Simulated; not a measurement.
# GaMn3C, PBE: a self-consistent calculation at fixed positions

Program: an electronic-structure code (development build), plane waves with its own PAW datasets. The cell is disordered. It was generated, and needn't be a real material.

## Input

Lengths are in Å, energies in eV and positions fractional. Keys for the starting density, mixing and convergence are left out.

```yaml
crystal:
  lattice:
    - [3.648319, 0.126118, -0.561157]
    - [0.061974, 4.310492, -0.092706]
    - [-0.493133, 0.548586, 3.989008]
  atoms:
    - { symbol: Ga, position: [0.857815, 0.265259, 0.538084] }
    - { symbol: Mn, position: [0.190215, 0.267796, 0.127497] }
    - { symbol: Mn, position: [0.591133, 0.713138, 0.118901] }
    - { symbol: Mn, position: [0.196834, 0.785245, 0.520429] }
    - { symbol: C, position: [0.460161, 0.34555, 0.752498] }
kpoints:
  mp_grid: { grid: [5, 4, 5], shift: [0.5, 0.0, 0.5] }
magnetization:
  spin_polarized: false
scf:
  occupations: { method: fermi_dirac }
  lower_state_search: "off"
hamiltonian:
  pseudopotentials: { kind: paw }
  xc: pbe
basis:
  ecutwfc: 420
```

## Result

- Free energy: -15725.6651 eV per cell, -3145.1330 eV per atom (its zero depends on the PAW datasets)
- Energy extrapolated to zero smearing: -15725.5396 eV per cell
- Valence electrons: 62
- k-points at the start of the run: 51
- Spin: not polarised

Electrons near each atom are the smooth valence density's integral over a sphere (radii in Å: Ga 1.40, Mn 1.40, C 1.06). The spheres may overlap, only waves up to 11 Å⁻¹ are summed, and the values aren't ionic charges.

| Atom | Electrons |
|---|---|
| Ga 1 | 12.90 |
| Mn 2 | 14.90 |
| Mn 3 | 14.63 |
| Mn 4 | 14.82 |
| C 5 | 3.72 |

Long-wave Fourier components of the smooth valence density, as its integral over the cell times exp(-iG·r), in electrons:

| h k l | d, Å | Re | Im |
|---|---|---|---|
| 0 1 0 | 4.269 | -4.24 | -1.30 |
| 0 0 1 | 3.878 | -4.74 | -9.87 |
| 1 0 0 | 3.549 | 1.93 | -8.22 |
| 0 1 1 | 3.078 | -1.80 | 0.09 |
| 1 0 -1 | 3.068 | -9.86 | -2.54 |
| 1 1 0 | 2.850 | 4.07 | -15.1 |
| 0 1 -1 | 2.700 | -5.74 | -2.19 |
| 1 -1 0 | 2.622 | 1.67 | 9.30 |
| 1 -1 -1 | 2.527 | 16.8 | 19.7 |
| 1 1 -1 | 2.456 | -14.8 | -14.7 |
| 1 0 1 | 2.322 | -13.3 | 2.49 |
| 1 1 1 | 2.165 | -27.4 | 7.30 |
| 0 2 0 | 2.135 | -29.7 | 4.20 |
| 0 2 1 | 1.983 | 0.43 | 1.12 |

This state isn't known to be the ground state.
